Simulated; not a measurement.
# CoN2C2S2, PBE +U with spin-orbit coupling: a self-consistent calculation at fixed positions

Program: an electronic-structure code (development build), plane waves with its own PAW datasets. The cell is a crystal's, with a point defect. It was generated, and needn't be a real material.

## Input

Lengths are in Å, energies in eV and positions fractional. Keys for the starting density, mixing and convergence are left out.

```yaml
crystal:
  lattice:
    - [-0.036395, 3.838107, -0.085752]
    - [5.477983, -1.971123, 0.106265]
    - [1.717733, 0.119111, -5.76123]
  atoms:
    - { symbol: Co, position: [0.997572, 0.998521, 0.005933], spin: 3, spin_axis: [0.28567, 0.01981, -0.95812] }
    - { symbol: "N", position: [0.850739, 0.725602, 0.835713] }
    - { symbol: "N", position: [0.16539, 0.277863, 0.158259] }
    - { symbol: C, position: [0.797419, 0.538121, 0.778225] }
    - { symbol: S, position: [0.226999, 0.494145, 0.22084] }
    - { symbol: S, position: [0.636317, 0.26026, 0.721228] }
    - { symbol: C, position: [0.382005, 0.758681, 0.266573] }
kpoints:
  mp_grid: { grid: [5, 4, 3], shift: [0.0, 0.0, 0.0] }
magnetization:
  noncollinear: true
  spin_orbit: true
scf:
  occupations: { method: fermi_dirac }
hamiltonian:
  pseudopotentials: { kind: paw_fr }
  xc: pbe
  hubbard:
    projectors: all-electron-ortho-atomic
    sites: [{ species: Co, l: d, u: 4.42, j: 0.96 }]
total_charge: 2
basis:
  ecutwfc: 420
```

## Result

- Free energy: -8197.2089 eV per cell, -1171.0298 eV per atom (its zero depends on the PAW datasets)
- Energy extrapolated to zero smearing: -8197.1582 eV per cell
- Valence electrons: 45
- k-points at the start of the run: 60
- Spin: spinor wavefunctions
- Total spin moment of the cell: about (-0.2, 0.1, -1.0) μB

Electrons near each atom are the smooth valence density's integral over a sphere (radii in Å: Co 1.39, N 1.02, C 1.06, S 1.32). The spheres may overlap, only waves up to 11 Å⁻¹ are summed, and the values aren't ionic charges. The spin moments are the program's own, under a smooth weight round each atom that overlaps its neighbours', so an atom can show some of a neighbour's spin and they needn't add up to the total.

| Atom | Electrons | Spin moment (x, y, z), μB |
|---|---|---|
| Co 1 | 15.90 | -0.69, 0.28, -2.27 |
| N 2 | 5.19 | 0.03, -0.01, 0.07 |
| N 3 | 5.24 | 0.05, -0.01, 0.13 |
| C 4 | 4.71 | 0.03, -0.01, 0.07 |
| S 5 | 7.02 | 0.07, -0.02, 0.18 |
| S 6 | 5.31 | 0.12, -0.03, 0.30 |
| C 7 | 3.62 | 0.17, -0.05, 0.47 |

Eigenvalues of the Hubbard occupation matrices (spin and orbital together):

- Co 1 3d: 0.02 0.08 0.17 0.94 0.97 0.98 0.99 0.99 0.99 1.00

Long-wave Fourier components of the smooth valence density, as its integral over the cell times exp(-iG·r), in electrons:

| h k l | d, Å | Re | Im |
|---|---|---|---|
| 0 0 1 | 5.776 | 20.1 | -0.48 |
| 0 1 0 | 5.248 | 6.09 | -0.34 |
| 0 1 1 | 4.559 | 11.5 | 0.45 |
| 1 -1 0 | 3.638 | 14.2 | -0.01 |
| 1 0 0 | 3.566 | 14.5 | 0.00 |
| 0 1 -1 | 3.441 | 12.7 | 0.62 |
| 1 0 1 | 3.237 | 1.99 | -0.20 |
| 1 -1 -1 | 3.154 | 3.49 | 0.89 |
| 1 -1 1 | 3.009 | 26.9 | -0.30 |
| 0 1 2 | 2.889 | 9.46 | -0.99 |
| 0 0 2 | 2.888 | 0.98 | -1.45 |
| 1 0 -1 | 2.865 | 26.2 | -0.45 |
| 0 2 1 | 2.684 | 12.2 | -0.70 |
| 1 -2 0 | 2.626 | 9.32 | 0.23 |

This state isn't known to be the ground state.
